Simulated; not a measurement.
# CeIn5Co, PBE: a self-consistent calculation at fixed positions

Program: an electronic-structure code (development build), plane waves with its own PAW datasets. The cell is strained, with displaced atoms. It was generated, and needn't be a real material.

## Input

Lengths are in Å, energies in eV and positions fractional. Keys for the starting density, mixing and convergence are left out.

```yaml
crystal:
  lattice:
    - [4.54424, -0.13482, 0.003234]
    - [-0.13482, 4.646871, -0.071354]
    - [0.0053, -0.116933, 7.646569]
  atoms:
    - { symbol: Ce, position: [0.976059, 0.984374, 0.027268] }
    - { symbol: In, position: [0.02686, 0.536882, 0.311994] }
    - { symbol: In, position: [0.493163, 0.993779, 0.303271] }
    - { symbol: In, position: [0.046045, 0.50733, 0.721048] }
    - { symbol: In, position: [0.493878, 0.988089, 0.704323] }
    - { symbol: Co, position: [0.03459, 0.981328, 0.482296] }
    - { symbol: In, position: [0.459695, 0.523874, 0.010811] }
kpoints:
  mp_grid: { grid: [4, 4, 3], shift: [0.5, 0.5, 0.0] }
magnetization:
  spin_polarized: false
scf:
  occupations: { method: fermi_dirac }
  lower_state_search: "off"
hamiltonian:
  pseudopotentials: { kind: paw }
  xc: pbe
basis:
  ecutwfc: 420
```

## Result

- Free energy: -39691.7447 eV per cell, -5670.2492 eV per atom (its zero depends on the PAW datasets)
- Energy extrapolated to zero smearing: -39691.6192 eV per cell
- Valence electrons: 94
- k-points at the start of the run: 24
- Spin: not polarised

Electrons near each atom are the smooth valence density's integral over a sphere (radii in Å: Ce 1.40, In 1.40, Co 1.39). The spheres may overlap, only waves up to 11 Å⁻¹ are summed, and the values aren't ionic charges.

| Atom | Electrons |
|---|---|
| Ce 1 | 9.44 |
| In 2 | 11.60 |
| In 3 | 11.62 |
| In 4 | 11.47 |
| In 5 | 11.48 |
| Co 6 | 16.62 |
| In 7 | 11.57 |

Long-wave Fourier components of the smooth valence density, as its integral over the cell times exp(-iG·r), in electrons:

| h k l | d, Å | Re | Im |
|---|---|---|---|
| 0 0 1 | 7.644 | -8.10 | -3.50 |
| 0 1 0 | 4.639 | 12.9 | 7.95 |
| 1 0 0 | 4.538 | 11.9 | -9.86 |
| 0 1 -1 | 4.021 | -18.9 | 1.98 |
| 0 1 1 | 3.913 | -15.6 | -3.56 |
| 1 0 1 | 3.902 | -14.9 | 1.10 |
| 1 0 -1 | 3.902 | -16.4 | 4.95 |
| 0 0 2 | 3.822 | -0.82 | 3.54 |
| 1 -1 0 | 3.344 | -7.26 | 0.82 |
| 1 1 0 | 3.153 | -5.00 | 4.87 |
| 1 -1 1 | 3.088 | 5.94 | 4.29 |
| 1 -1 -1 | 3.039 | 11.3 | 10.2 |
| 0 1 -2 | 2.995 | 9.99 | 0.34 |
| 1 1 -1 | 2.936 | 6.85 | 5.23 |

This state isn't known to be the ground state.
